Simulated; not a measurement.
# Pt4Gd2Sn2, r2SCAN +U: a self-consistent calculation at fixed positions

Program: an electronic-structure code (development build), plane waves with its own PAW datasets. The cell is strained, with displaced atoms. It was generated, and needn't be a real material.

## Input

Lengths are in Å, energies in eV and positions fractional. Keys for the starting density, mixing and convergence are left out.

```yaml
crystal:
  lattice:
    - [2.261223, 3.870018, -0.025491]
    - [-2.359358, 3.926677, -0.044789]
    - [0.038609, -0.081179, 9.034197]
  atoms:
    - { symbol: Pt, position: [0.323467, 0.350363, 0.57625] }
    - { symbol: Pt, position: [0.635562, 0.698371, 0.087552] }
    - { symbol: Pt, position: [0.35061, 0.281923, 0.922347] }
    - { symbol: Pt, position: [0.656607, 0.6776, 0.415482] }
    - { symbol: Gd, position: [0.336975, 0.323021, 0.248732] }
    - { symbol: Gd, position: [0.664965, 0.708838, 0.749767] }
    - { symbol: Sn, position: [0.997095, 0.0001, 0.998033] }
    - { symbol: Sn, position: [0.98312, 0.015486, 0.492459] }
kpoints:
  mp_grid: { grid: [5, 5, 2], shift: [0.0, 0.0, 0.5] }
magnetization:
  spin_polarized: true
scf:
  occupations: { method: fermi_dirac, width: 0.0253 }
hamiltonian:
  pseudopotentials: { kind: paw }
  xc: r2scan
  hubbard:
    projectors: all-electron-ortho-atomic
    sites: [{ species: Gd, l: f, u_eff: 2.44 }]
basis:
  ecutwfc: 500
```

## Result

- Free energy: -80924.4724 eV per cell, -10115.5591 eV per atom (its zero depends on the PAW datasets)
- Energy extrapolated to zero smearing: -80924.4685 eV per cell
- Valence electrons: 136
- k-points at the start of the run: 25
- Spin: collinear
- Total spin moment of the cell: about 14.4 μB

Electrons near each atom are the smooth valence density's integral over a sphere (radii in Å: Pt 1.40, Gd 1.40, Sn 1.40). The spheres may overlap, only waves up to 11 Å⁻¹ are summed, and the values aren't ionic charges. The spin moments are the program's own, from other spheres that don't overlap.

| Atom | Electrons | Spin moment, μB |
|---|---|---|
| Pt 1 | 17.10 | -0.04 |
| Pt 2 | 17.13 | -0.03 |
| Pt 3 | 17.17 | -0.03 |
| Pt 4 | 17.12 | -0.03 |
| Gd 5 | 15.74 | 7.06 |
| Gd 6 | 15.71 | 7.04 |
| Sn 7 | 12.48 | 0.00 |
| Sn 8 | 12.43 | 0.00 |

Long-wave Fourier components of the smooth valence density, as the integral over the cell of the density times exp(-iG·r), in electrons:

| h k l | d, Å | Re | Im |
|---|---|---|---|
| 0 0 1 | 9.033 | -0.12 | -2.15 |
| 0 0 2 | 4.516 | 23.7 | 0.90 |
| 0 1 0 | 4.018 | -9.82 | 0.69 |
| 1 0 0 | 3.931 | -23.3 | -0.27 |
| 1 1 0 | 3.897 | -24.4 | 0.59 |
| 0 1 -1 | 3.693 | 5.59 | -2.92 |
| 0 1 1 | 3.649 | 6.15 | 1.58 |
| 1 0 -1 | 3.608 | -2.55 | -2.46 |
| 1 0 1 | 3.602 | -2.76 | 0.77 |
| 1 1 -1 | 3.602 | -0.08 | 1.00 |
| 1 1 1 | 3.555 | -4.49 | -3.83 |
| 0 1 -2 | 3.026 | 12.5 | -6.61 |
| 0 0 3 | 3.011 | -1.04 | -0.94 |
| 0 1 2 | 2.978 | 16.9 | 0.34 |

This state isn't known to be the ground state.
